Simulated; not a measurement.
# LiCoN2, HSE06: a self-consistent calculation at fixed positions

Program: an electronic-structure code (development build), plane waves with its own PAW datasets. The cell is a known structure type with other elements put in, then strained and with its atoms displaced. It was generated, and needn't be a real material.

## Input

Lengths are in Å, energies in eV and positions fractional. Keys for the starting density, mixing and convergence are left out.

```yaml
crystal:
  lattice:
    - [1.48949, 2.587738, -0.018652]
    - [-1.451477, 2.565791, -0.043563]
    - [0.028777, -1.77761, 4.636291]
  atoms:
    - { symbol: Li, position: [0.998823, 0.990385, 0.003062], spin: 0.0 }
    - { symbol: Co, position: [0.502487, 0.503121, 0.514186], spin: 3.0 }
    - { symbol: "N", position: [0.256993, 0.225995, 0.721131], spin: 0.0 }
    - { symbol: "N", position: [0.77236, 0.760225, 0.279398], spin: 0.0 }
kpoints:
  mp_grid: { grid: [7, 7, 4], shift: [0, 0, 0] }
magnetization:
  spin_polarized: true
scf:
  occupations: { method: fermi_dirac }
hamiltonian:
  pseudopotentials: { kind: paw }
  xc: hse06
basis:
  ecutwfc: 420
```

## Result

- Free energy: -6094.6888 eV per cell, -1523.6722 eV per atom (its zero depends on the PAW datasets)
- Energy extrapolated to zero smearing: -6094.6760 eV per cell
- Valence electrons: 30
- k-points at the start of the run: 99
- Spin: collinear
- Total spin moment of the cell: about 2.0 μB

Electrons near each atom are the smooth valence density's integral over a sphere (radii in Å: Li 1.40, Co 1.39, N 1.02). The spheres may overlap, only waves up to 11 Å⁻¹ are summed, and the values aren't ionic charges. The spin moments are the program's own, from other spheres that don't overlap.

| Atom | Electrons | Spin moment, μB |
|---|---|---|
| Li 1 | 3.40 | 0.01 |
| Co 2 | 17.52 | 0.58 |
| N 3 | 4.79 | 0.50 |
| N 4 | 4.71 | 0.63 |

Long-wave Fourier components of the smooth valence density, as its integral over the cell times exp(-iG·r), in electrons:

| h k l | d, Å | Re | Im |
|---|---|---|---|
| 0 0 1 | 4.614 | -13.8 | 1.26 |
| 1 1 -1 | 2.544 | -9.45 | -0.45 |
| 1 0 0 | 2.529 | -9.35 | 0.14 |
| 0 1 0 | 2.483 | -8.91 | 0.33 |
| 1 0 -1 | 2.407 | 7.28 | 1.35 |
| 0 1 -1 | 2.404 | 7.24 | 0.65 |
| 1 1 0 | 2.394 | 7.26 | 0.00 |
| 0 0 2 | 2.307 | 7.34 | -1.95 |
| 1 1 -2 | 2.092 | 15.5 | 1.37 |
| 1 0 1 | 2.066 | 15.4 | -1.43 |
| 0 1 1 | 2.020 | 15.0 | -0.82 |
| 0 1 -2 | 1.897 | -6.64 | -1.24 |
| 1 0 -2 | 1.881 | -6.37 | -1.49 |
| 1 1 1 | 1.863 | -6.33 | 1.12 |

A later search on this cell and these settings reached a state 48 meV per atom lower, so the state above isn't the ground state. A hybrid can settle in a wrong state on a partly filled d or f shell, so these values are doubtful.
